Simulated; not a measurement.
# IrO6Ba2Sr, a composed functional: a self-consistent calculation at fixed positions

Program: an electronic-structure code (development build), plane waves with its own PAW datasets. The cell is strained, with displaced atoms. It was generated, and needn't be a real material.

## Input

Lengths are in Å, energies in eV and positions fractional. Keys for the starting density, mixing and convergence are left out.

```yaml
crystal:
  lattice:
    - [6.13916, -0.007118, 0.024656]
    - [3.018736, 5.275587, 0.004823]
    - [3.043138, 1.732127, 5.036719]
  atoms:
    - { symbol: Ir, position: [0.490387, 0.492696, 0.516811] }
    - { symbol: O, position: [0.705596, 0.71599, 0.293796] }
    - { symbol: O, position: [0.288645, 0.700824, 0.708017] }
    - { symbol: O, position: [0.699136, 0.295834, 0.732035] }
    - { symbol: O, position: [0.311908, 0.302519, 0.655898] }
    - { symbol: O, position: [0.303766, 0.708802, 0.271786] }
    - { symbol: O, position: [0.698997, 0.259716, 0.269528] }
    - { symbol: Ba, position: [0.238812, 0.237345, 0.237637] }
    - { symbol: Ba, position: [0.73406, 0.774658, 0.749042] }
    - { symbol: Sr, position: [0.998967, 0.006224, 0.978412] }
kpoints:
  mp_grid: { grid: [4, 4, 4], shift: [0.5, 0.0, 0.5] }
magnetization:
  spin_polarized: false
scf:
  occupations: { method: fermi_dirac }
  lower_state_search: "off"
hamiltonian:
  pseudopotentials: { kind: paw }
  xc: { exchange: rpbe, correlation: pbe }
basis:
  ecutwfc: 420
```

## Result

- Free energy: -30835.0888 eV per cell, -3083.5089 eV per atom (its zero depends on the PAW datasets)
- Energy extrapolated to zero smearing: -30834.9644 eV per cell
- Valence electrons: 83
- k-points at the start of the run: 32
- Spin: not polarised

Electrons near each atom are the smooth valence density's integral over a sphere (radii in Å: Ir 1.40, O 0.95, Ba 1.40, Sr 1.40). The spheres may overlap, only waves up to 11 Å⁻¹ are summed, and the values aren't ionic charges.

| Atom | Electrons |
|---|---|
| Ir 1 | 18.31 |
| O 2 | 5.70 |
| O 3 | 5.87 |
| O 4 | 5.75 |
| O 5 | 6.01 |
| O 6 | 5.71 |
| O 7 | 5.64 |
| Ba 8 | 7.33 |
| Ba 9 | 7.33 |
| Sr 10 | 8.18 |

Long-wave Fourier components of the smooth valence density, as its integral over the cell times exp(-iG·r), in electrons:

| h k l | d, Å | Re | Im |
|---|---|---|---|
| 0 0 1 | 5.027 | -13.8 | 1.27 |
| 1 0 0 | 5.019 | -16.7 | -0.46 |
| 0 1 0 | 4.992 | -12.7 | -0.95 |
| 1 1 1 | 4.983 | -12.9 | 0.28 |
| 1 0 1 | 4.364 | 19.3 | 1.38 |
| 1 1 0 | 4.329 | 20.5 | 3.04 |
| 0 1 1 | 4.312 | 19.1 | -1.32 |
| 0 1 -1 | 3.077 | 15.4 | 2.10 |
| 1 0 -1 | 3.071 | 15.8 | 2.98 |
| 2 1 1 | 3.069 | 14.2 | 5.22 |
| 1 -1 0 | 3.067 | 14.9 | 1.90 |
| 1 1 2 | 3.067 | 12.8 | 0.60 |
| 1 2 1 | 3.039 | 13.9 | -2.36 |
| 1 0 2 | 2.631 | -5.20 | 1.01 |

This state isn't known to be the ground state.
